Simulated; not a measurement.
# BaCo2As2O8Se6, PBE: a self-consistent calculation at fixed positions

Program: an electronic-structure code (development build), plane waves with its own PAW datasets. The cell is a stack of two films. It was generated, and needn't be a real material.

## Input

Lengths are in Å, energies in eV and positions fractional. Keys for the starting density, mixing and convergence are left out.

```yaml
crystal:
  lattice:
    - [4.803017, -0.030958, 0.081244]
    - [-0.049406, 7.656198, 0.004094]
    - [0.147831, 0.004668, 8.982056]
  atoms:
    - { symbol: Ba, position: [0.644238, 0.894868, 0.175109] }
    - { symbol: Co, position: [0.655464, 0.352079, 0.358433] }
    - { symbol: Co, position: [0.678051, 0.446285, 0.026206] }
    - { symbol: As, position: [0.148877, 0.202343, 0.109846] }
    - { symbol: As, position: [0.162654, 0.599313, 0.256237] }
    - { symbol: O, position: [0.149857, 0.011025, 0.044724] }
    - { symbol: O, position: [0.179841, 0.783961, 0.329502] }
    - { symbol: O, position: [0.803512, 0.144669, 0.460687] }
    - { symbol: O, position: [0.820782, 0.269547, 0.150044] }
    - { symbol: O, position: [0.351045, 0.223195, 0.283251] }
    - { symbol: O, position: [0.006164, 0.489252, 0.404381] }
    - { symbol: O, position: [0.503385, 0.540609, 0.234492] }
    - { symbol: O, position: [0.009446, 0.582155, 0.067498] }
    - { symbol: Se, position: [0.267607, 0.109405, 0.584284] }
    - { symbol: Se, position: [0.305216, 0.61377, 0.792849] }
    - { symbol: Se, position: [0.625031, 0.900331, 0.58922] }
    - { symbol: Se, position: [0.632765, 0.387742, 0.797515] }
    - { symbol: Se, position: [0.994953, 0.502566, 0.665422] }
    - { symbol: Se, position: [0.961929, 0.991702, 0.862728] }
kpoints:
  mp_grid: { grid: [4, 3, 2], shift: [0.5, 0.0, 0.5] }
magnetization:
  spin_polarized: false
scf:
  occupations: { method: fermi_dirac }
  lower_state_search: "off"
hamiltonian:
  pseudopotentials: { kind: paw }
  xc: pbe
basis:
  ecutwfc: 420
```

## Result

- Free energy: -63255.1185 eV per cell, -3329.2168 eV per atom (its zero depends on the PAW datasets)
- Energy extrapolated to zero smearing: -63254.9042 eV per cell
- Valence electrons: 218
- k-points at the start of the run: 12
- Spin: not polarised

Electrons near each atom are the smooth valence density's integral over a sphere (radii in Å: Ba 1.40, Co 1.39, As 1.40, O 0.95, Se 1.40). The spheres may overlap, only waves up to 11 Å⁻¹ are summed, and the values aren't ionic charges.

| Atom | Electrons |
|---|---|
| Ba 1 | 7.36 |
| Co 2 | 16.88 |
| Co 3 | 17.08 |
| As 4 | 16.09 |
| As 5 | 16.80 |
| O 6 | 5.97 |
| O 7 | 5.89 |
| O 8 | 5.41 |
| O 9 | 5.80 |
| O 10 | 5.63 |
| O 11 | 5.72 |
| O 12 | 5.80 |
| O 13 | 5.61 |
| Se 14 | 14.67 |
| Se 15 | 15.29 |
| Se 16 | 14.77 |
| Se 17 | 15.38 |
| Se 18 | 15.40 |
| Se 19 | 15.01 |

Long-wave Fourier components of the smooth valence density, as its integral over the cell times exp(-iG·r), in electrons:

| h k l | d, Å | Re | Im |
|---|---|---|---|
| 0 0 1 | 8.978 | 5.13 | -6.65 |
| 0 1 0 | 7.656 | -29.9 | -24.7 |
| 0 1 1 | 5.829 | -22.6 | 6.71 |
| 0 1 -1 | 5.822 | 0.51 | -11.3 |
| 1 0 0 | 4.801 | 8.91 | 3.02 |
| 0 0 2 | 4.489 | -20.7 | -12.2 |
| 1 0 1 | 4.293 | 7.39 | 2.50 |
| 1 0 -1 | 4.176 | 15.3 | 1.73 |
| 1 -1 0 | 4.091 | -11.9 | -16.5 |
| 1 1 0 | 4.044 | 22.3 | -6.52 |
| 0 1 2 | 3.875 | 28.9 | -29.1 |
| 0 1 -2 | 3.870 | 33.9 | 1.35 |
| 0 2 0 | 3.828 | 38.1 | 0.33 |
| 1 -1 1 | 3.762 | 18.8 | -0.18 |

This state isn't known to be the ground state.
